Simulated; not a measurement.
# HfNiSnF6CrHg, LDA: a self-consistent calculation at fixed positions

Program: an electronic-structure code (development build), plane waves with its own PAW datasets. The cell is a stack of two films. It was generated, and needn't be a real material.

## Input

Lengths are in Å, energies in eV and positions fractional. Keys for the starting density, mixing and convergence are left out.

```yaml
crystal:
  lattice:
    - [4.804428, -0.020169, 0.002648]
    - [2.420833, -4.397325, 0.03292]
    - [0.004758, -0.061497, 8.622382]
  atoms:
    - { symbol: Hf, position: [0.816304, 0.644123, 0.19469] }
    - { symbol: Ni, position: [0.143006, 0.007909, 0.04315], spin: 2.0 }
    - { symbol: Sn, position: [0.140997, 0.019931, 0.304473] }
    - { symbol: F, position: [0.611068, 0.406701, 0.760875] }
    - { symbol: F, position: [0.063806, 0.51384, 0.524765] }
    - { symbol: F, position: [0.469053, 0.598431, 0.368372] }
    - { symbol: F, position: [0.980956, 0.953804, 0.46163] }
    - { symbol: F, position: [0.49274, 0.908761, 0.673564] }
    - { symbol: F, position: [0.035443, 0.794702, 0.813743] }
    - { symbol: Cr, position: [0.283484, 0.656168, 0.621006], spin: -3.0 }
    - { symbol: Hg, position: [0.559279, 0.06344, 0.944804] }
kpoints:
  mp_grid: { grid: [4, 4, 2], shift: [0.0, 0.5, 0.0] }
magnetization:
  spin_polarized: true
scf:
  occupations: { method: fermi_dirac }
hamiltonian:
  pseudopotentials: { kind: paw }
  xc: lda
basis:
  ecutwfc: 420
```

## Result

- Free energy: -48731.7981 eV per cell, -4430.1635 eV per atom (its zero depends on the PAW datasets)
- Energy extrapolated to zero smearing: -48731.7121 eV per cell
- Valence electrons: 134
- k-points at the start of the run: 16
- Spin: collinear
- Total spin moment of the cell: about -3.0 μB

Electrons near each atom are the smooth valence density's integral over a sphere (radii in Å: Hf 1.40, Ni 1.38, Sn 1.40, F 0.96, Cr 1.40, Hg 1.40). The spheres may overlap, only waves up to 11 Å⁻¹ are summed, and the values aren't ionic charges. The spin moments are the program's own, from other spheres that don't overlap.

| Atom | Electrons | Spin moment, μB |
|---|---|---|
| Hf 1 | 23.72 | -0.01 |
| Ni 2 | 17.73 | 0.01 |
| Sn 3 | 13.56 | 0.00 |
| F 4 | 6.65 | -0.01 |
| F 5 | 6.72 | -0.04 |
| F 6 | 6.72 | 0.00 |
| F 7 | 6.95 | 0.00 |
| F 8 | 6.62 | -0.01 |
| F 9 | 6.64 | 0.01 |
| Cr 10 | 14.09 | -2.13 |
| Hg 11 | 18.63 | 0.00 |

Long-wave Fourier components of the smooth valence density, as its integral over the cell times exp(-iG·r), in electrons:

| h k l | d, Å | Re | Im |
|---|---|---|---|
| 0 0 1 | 8.622 | 10.9 | -10.6 |
| 0 1 0 | 4.387 | 18.0 | 29.2 |
| 0 0 2 | 4.311 | -1.47 | -8.99 |
| 1 1 0 | 4.229 | 3.25 | -7.61 |
| 1 0 0 | 4.199 | 8.52 | -6.85 |
| 0 1 1 | 3.933 | 33.1 | -9.68 |
| 0 1 -1 | 3.887 | 18.9 | -11.8 |
| 1 1 1 | 3.809 | -41.0 | 8.32 |
| 1 1 -1 | 3.785 | 7.74 | -15.7 |
| 1 0 -1 | 3.784 | -13.3 | 34.6 |
| 1 0 1 | 3.766 | 5.00 | -10.6 |
| 0 1 2 | 3.097 | 38.6 | -0.90 |
| 0 1 -2 | 3.053 | 7.70 | -28.1 |
| 1 1 2 | 3.031 | -5.78 | 20.0 |

This state isn't known to be the ground state.
